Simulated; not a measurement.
# Pt2CdSr2, PBE: a self-consistent calculation at fixed positions

Program: an electronic-structure code (development build), plane waves with its own PAW datasets. The cell is strained, with displaced atoms. It was generated, and needn't be a real material.

## Input

Lengths are in Å, energies in eV and positions fractional. Keys for the starting density, mixing and convergence are left out.

```yaml
crystal:
  lattice:
    - [-2.280147, 2.932645, 4.46447]
    - [4.591547, -0.036985, 0.039403]
    - [2.232004, 2.966643, -4.510325]
  atoms:
    - { symbol: Pt, position: [0.779224, 0.575544, 0.717071] }
    - { symbol: Pt, position: [0.235853, 0.58307, 0.223953] }
    - { symbol: Cd, position: [0.93629, 0.984695, 0.960864] }
    - { symbol: Sr, position: [0.697596, 0.236329, 0.304642] }
    - { symbol: Sr, position: [0.280006, 0.768203, 0.744238] }
kpoints:
  mp_grid: { grid: [4, 5, 4], shift: [0.0, 0.0, 0.5] }
magnetization:
  spin_polarized: false
scf:
  occupations: { method: gaussian, width: 0.0507 }
  lower_state_search: "off"
hamiltonian:
  pseudopotentials: { kind: paw }
  xc: pbe
basis:
  ecutwfc: 420
```

## Result

- Free energy: -40390.8008 eV per cell, -8078.1602 eV per atom (its zero depends on the PAW datasets)
- Energy extrapolated to zero smearing: -40390.7990 eV per cell
- Valence electrons: 76
- k-points at the start of the run: 40
- Spin: not polarised

Electrons near each atom are the smooth valence density's integral over a sphere (radii in Å: Pt 1.40, Cd 1.40, Sr 1.40). The spheres may overlap, only waves up to 11 Å⁻¹ are summed, and the values aren't ionic charges.

| Atom | Electrons |
|---|---|
| Pt 1 | 17.11 |
| Pt 2 | 16.99 |
| Cd 3 | 19.07 |
| Sr 4 | 8.11 |
| Sr 5 | 8.25 |

Long-wave Fourier components of the smooth valence density, as its integral over the cell times exp(-iG·r), in electrons:

| h k l | d, Å | Re | Im |
|---|---|---|---|
| 0 0 1 | 4.971 | 13.2 | 4.41 |
| 1 0 0 | 4.901 | 16.0 | 6.18 |
| 1 0 -1 | 4.506 | 32.1 | -6.73 |
| 0 1 0 | 4.119 | -6.94 | 14.7 |
| 1 -1 -1 | 4.062 | -5.93 | -5.05 |
| 1 -1 0 | 3.651 | -0.53 | 1.80 |
| 0 1 1 | 3.595 | 4.15 | 6.53 |
| 1 0 1 | 2.949 | -1.41 | 4.32 |
| 0 1 -1 | 2.870 | 21.2 | -0.76 |
| 1 1 0 | 2.816 | 17.3 | 7.76 |
| 2 -1 -1 | 2.805 | 11.9 | 6.44 |
| 1 -1 -2 | 2.805 | 23.4 | 0.73 |
| 1 0 -2 | 2.694 | 13.7 | 2.02 |
| 2 0 -1 | 2.660 | 20.7 | 6.35 |

This state isn't known to be the ground state.
